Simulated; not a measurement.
# NiGa2S4, PBEsol with spin-orbit coupling: a self-consistent calculation at fixed positions

Program: an electronic-structure code (development build), plane waves with its own PAW datasets. The cell is a known structure type with other elements put in, at an estimated volume. It was generated, and needn't be a real material.

## Input

Lengths are in Å, energies in eV and positions fractional. Keys for the starting density, mixing and convergence are left out.

```yaml
crystal:
  lattice:
    - [3.68536207, 0.0, 0.0]
    - [-1.84268103, 3.19162018, 0.0]
    - [0.0, 0.0, 12.15947529]
  atoms:
    - { symbol: Ni, position: [0.0, 0.0, 0.5], spin: 2, spin_axis: [1.0, 0.0, 0.0] }
    - { symbol: Ga, position: [0.3333, 0.6667, 0.2092] }
    - { symbol: Ga, position: [0.6667, 0.3333, 0.7908] }
    - { symbol: S, position: [0.3333, 0.6667, 0.8694] }
    - { symbol: S, position: [0.6667, 0.3333, 0.1306] }
    - { symbol: S, position: [0.3333, 0.6667, 0.3927] }
    - { symbol: S, position: [0.6667, 0.3333, 0.6073] }
kpoints:
  mp_grid: { grid: [6, 6, 2], shift: [0.0, 0.0, 0.0] }
magnetization:
  noncollinear: true
  spin_orbit: true
scf:
  occupations: { method: fermi_dirac }
hamiltonian:
  pseudopotentials: { kind: paw_fr }
  xc: pbesol
basis:
  ecutwfc: 420
```

## Result

- Free energy: -16834.9503 eV per cell, -2404.9929 eV per atom (its zero depends on the PAW datasets)
- Energy extrapolated to zero smearing: -16834.9200 eV per cell
- Valence electrons: 68
- k-points at the start of the run: 40
- Spin: spinor wavefunctions
- Total spin moment of the cell: about (1.8, 0.0, 0.0) μB

Electrons near each atom are the smooth valence density's integral over a sphere (radii in Å: Ni 1.38, Ga 1.40, S 1.32). The spheres may overlap, only waves up to 11 Å⁻¹ are summed, and the values aren't ionic charges. The spin moments are the program's own, under a smooth weight round each atom that overlaps its neighbours', so an atom can show some of a neighbour's spin and they needn't add up to the total.

| Atom | Electrons | Spin moment (x, y, z), μB |
|---|---|---|
| Ni 1 | 17.31 | 1.17, 0.00, 0.00 |
| Ga 2 | 12.30 | 0.02, 0.00, 0.00 |
| Ga 3 | 12.30 | 0.02, 0.00, 0.00 |
| S 4 | 5.35 | 0.02, 0.00, 0.00 |
| S 5 | 5.35 | 0.02, 0.00, 0.00 |
| S 6 | 5.33 | 0.17, 0.00, 0.00 |
| S 7 | 5.33 | 0.17, 0.00, 0.00 |

Long-wave Fourier components of the smooth valence density, as its integral over the cell times exp(-iG·r), in electrons:

| h k l | d, Å | Re | Im |
|---|---|---|---|
| 0 0 1 | 12.159 | -12.4 | 0.00 |
| 0 0 2 | 6.080 | -2.04 | 0.00 |
| 0 0 3 | 4.053 | -31.8 | 0.00 |
| 0 1 0 | 3.192 | -1.23 | 0.00 |
| 1 0 0 | 3.192 | -1.23 | 0.00 |
| 1 -1 0 | 3.192 | -1.25 | 0.00 |
| 0 1 1 | 3.087 | -1.04 | 0.00 |
| 0 1 -1 | 3.087 | -30.6 | 0.00 |
| 1 0 1 | 3.087 | -30.6 | 0.00 |
| 1 0 -1 | 3.087 | -1.04 | 0.00 |
| 1 -1 1 | 3.087 | -1.05 | 0.00 |
| 1 -1 -1 | 3.087 | -30.6 | 0.00 |
| 0 0 4 | 3.040 | 12.9 | 0.00 |
| 0 1 2 | 2.826 | 19.9 | 0.00 |

This state isn't known to be the ground state.
